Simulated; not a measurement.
# BaY2NiO5, PBE +U: a self-consistent calculation at fixed positions

Program: an electronic-structure code (development build), plane waves with its own PAW datasets. The cell is strained, with displaced atoms. It was generated, and needn't be a real material.

## Input

Lengths are in Å, energies in eV and positions fractional. Keys for the starting density, mixing and convergence are left out.

```yaml
crystal:
  lattice:
    - [0.021001, 5.724809, 0.0125]
    - [3.751886, 0.01371, 0.006698]
    - [1.876361, 2.856975, -5.617542]
  atoms:
    - { symbol: Ba, position: [0.507362, 0.020434, 0.996369] }
    - { symbol: "Y", position: [0.212597, 0.186551, 0.579072] }
    - { symbol: "Y", position: [0.799163, 0.783577, 0.385859] }
    - { symbol: Ni, position: [0.008269, 0.483199, 0.006908] }
    - { symbol: O, position: [0.367484, 0.66283, 0.699486] }
    - { symbol: O, position: [0.89909, 0.666561, 0.696809] }
    - { symbol: O, position: [0.615459, 0.29693, 0.30415] }
    - { symbol: O, position: [0.097939, 0.323144, 0.300453] }
    - { symbol: O, position: [0.01136, 0.012763, 0.977893] }
kpoints:
  mp_grid: { grid: [4, 5, 3], shift: [0.0, 0.5, 0.0] }
magnetization:
  spin_polarized: true
scf:
  occupations: { method: methfessel_paxton, width: 0.0102 }
hamiltonian:
  pseudopotentials: { kind: paw }
  xc: pbe
  hubbard:
    projectors: all-electron-ortho-atomic
    sites: [{ species: Ni, l: d, u_eff: 6.89 }]
basis:
  ecutwfc: 420
```

## Result

- Free energy: -22333.5993 eV per cell, -2481.5110 eV per atom (its zero depends on the PAW datasets)
- Energy extrapolated to zero smearing: -22333.5993 eV per cell
- Valence electrons: 80
- k-points at the start of the run: 31
- Spin: collinear
- Total spin moment of the cell: about 2.0 μB

Electrons near each atom are the smooth valence density's integral over a sphere (radii in Å: Ba 1.40, Y 1.40, Ni 1.38, O 0.95). The spheres may overlap, only waves up to 11 Å⁻¹ are summed, and the values aren't ionic charges. The spin moments are the program's own, from other spheres that don't overlap.

| Atom | Electrons | Spin moment, μB |
|---|---|---|
| Ba 1 | 7.38 | 0.00 |
| Y 2 | 9.23 | 0.01 |
| Y 3 | 9.07 | 0.01 |
| Ni 4 | 18.03 | 1.62 |
| O 5 | 5.70 | 0.05 |
| O 6 | 5.65 | 0.04 |
| O 7 | 5.73 | 0.04 |
| O 8 | 5.72 | 0.04 |
| O 9 | 5.84 | 0.05 |

Eigenvalues of the Hubbard occupation matrices (spin up; spin down):

- Ni 4 3d: 0.99 0.99 0.99 1.00 1.00; 0.12 0.18 0.99 0.99 1.00

Long-wave Fourier components of the smooth valence density, as its integral over the cell times exp(-iG·r), in electrons:

| h k l | d, Å | Re | Im |
|---|---|---|---|
| 0 0 1 | 5.627 | 7.75 | -1.21 |
| 1 0 0 | 5.112 | 20.5 | -1.43 |
| 1 0 1 | 5.093 | 21.1 | -0.33 |
| 0 1 0 | 3.563 | -9.91 | -2.83 |
| 0 1 1 | 3.555 | -15.4 | -1.43 |
| 1 1 1 | 3.148 | -2.38 | 2.24 |
| 1 0 -1 | 3.144 | 4.75 | 0.20 |
| 1 0 2 | 3.131 | 4.10 | -2.65 |
| 1 -1 0 | 3.127 | -3.44 | 0.64 |
| 2 0 1 | 2.862 | 13.3 | -2.85 |
| 0 0 2 | 2.813 | 9.74 | 0.92 |
| 1 1 0 | 2.754 | -19.4 | -0.19 |
| 1 1 2 | 2.741 | -18.6 | -1.53 |
| 1 -1 1 | 2.734 | -17.8 | 3.53 |

This state isn't known to be the ground state.
